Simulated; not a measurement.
# YB2, r2SCAN: a self-consistent calculation at fixed positions

Program: an electronic-structure code (development build), plane waves with its own PAW datasets. The cell is a known structure type with other elements put in, at an estimated volume. It was generated, and needn't be a real material.

## Input

Lengths are in Å, energies in eV and positions fractional. Keys for the starting density, mixing and convergence are left out.

```yaml
crystal:
  lattice:
    - [0.0, 2.580383, 2.580383]
    - [2.580383, 0.0, 2.580383]
    - [2.580383, 2.580383, 0.0]
  atoms:
    - { symbol: "Y", position: [0.0, 0.0, 0.0] }
    - { symbol: B, position: [0.25, 0.25, 0.25] }
    - { symbol: B, position: [0.75, 0.75, 0.75] }
kpoints:
  mp_grid: { grid: [6, 6, 6], shift: [0.0, 0.0, 0.0] }
magnetization:
  spin_polarized: false
scf:
  occupations: { method: gaussian, width: 0.0642 }
  lower_state_search: "off"
hamiltonian:
  pseudopotentials: { kind: paw }
  xc: r2scan
basis:
  ecutwfc: 500
```

## Result

- Free energy: -4167.1770 eV per cell, -1389.0590 eV per atom (its zero depends on the PAW datasets)
- Energy extrapolated to zero smearing: -4167.1748 eV per cell
- Valence electrons: 17
- k-points at the start of the run: 16
- Spin: not polarised

Electrons near each atom are the smooth valence density's integral over a sphere (radii in Å: Y 1.40, B 1.15). The spheres may overlap, only waves up to 11 Å⁻¹ are summed, and the values aren't ionic charges.

| Atom | Electrons |
|---|---|
| Y 1 | 10.02 |
| B 2 | 2.81 |
| B 3 | 2.81 |

Long-wave Fourier components of the smooth valence density, as the integral over the cell of the density times exp(-iG·r), in electrons:

| h k l | d, Å | Re | Im |
|---|---|---|---|
| 0 0 1 | 2.980 | 5.32 | 0.00 |
| 0 1 0 | 2.980 | 5.32 | 0.00 |
| 1 0 0 | 2.980 | 5.32 | 0.00 |
| 1 1 1 | 2.980 | 5.32 | 0.00 |
| 0 1 1 | 2.580 | 2.40 | 0.00 |
| 1 0 1 | 2.580 | 2.40 | 0.00 |
| 1 1 0 | 2.580 | 2.40 | 0.00 |
| 0 1 -1 | 1.825 | 2.86 | 0.00 |
| 1 0 -1 | 1.825 | 2.86 | 0.00 |
| 1 1 2 | 1.825 | 2.86 | 0.00 |
| 1 2 1 | 1.825 | 2.86 | 0.00 |
| 1 -1 0 | 1.825 | 2.86 | 0.00 |
| 2 1 1 | 1.825 | 2.86 | 0.00 |
| 0 1 2 | 1.556 | 1.39 | 0.00 |

This state isn't known to be the ground state.
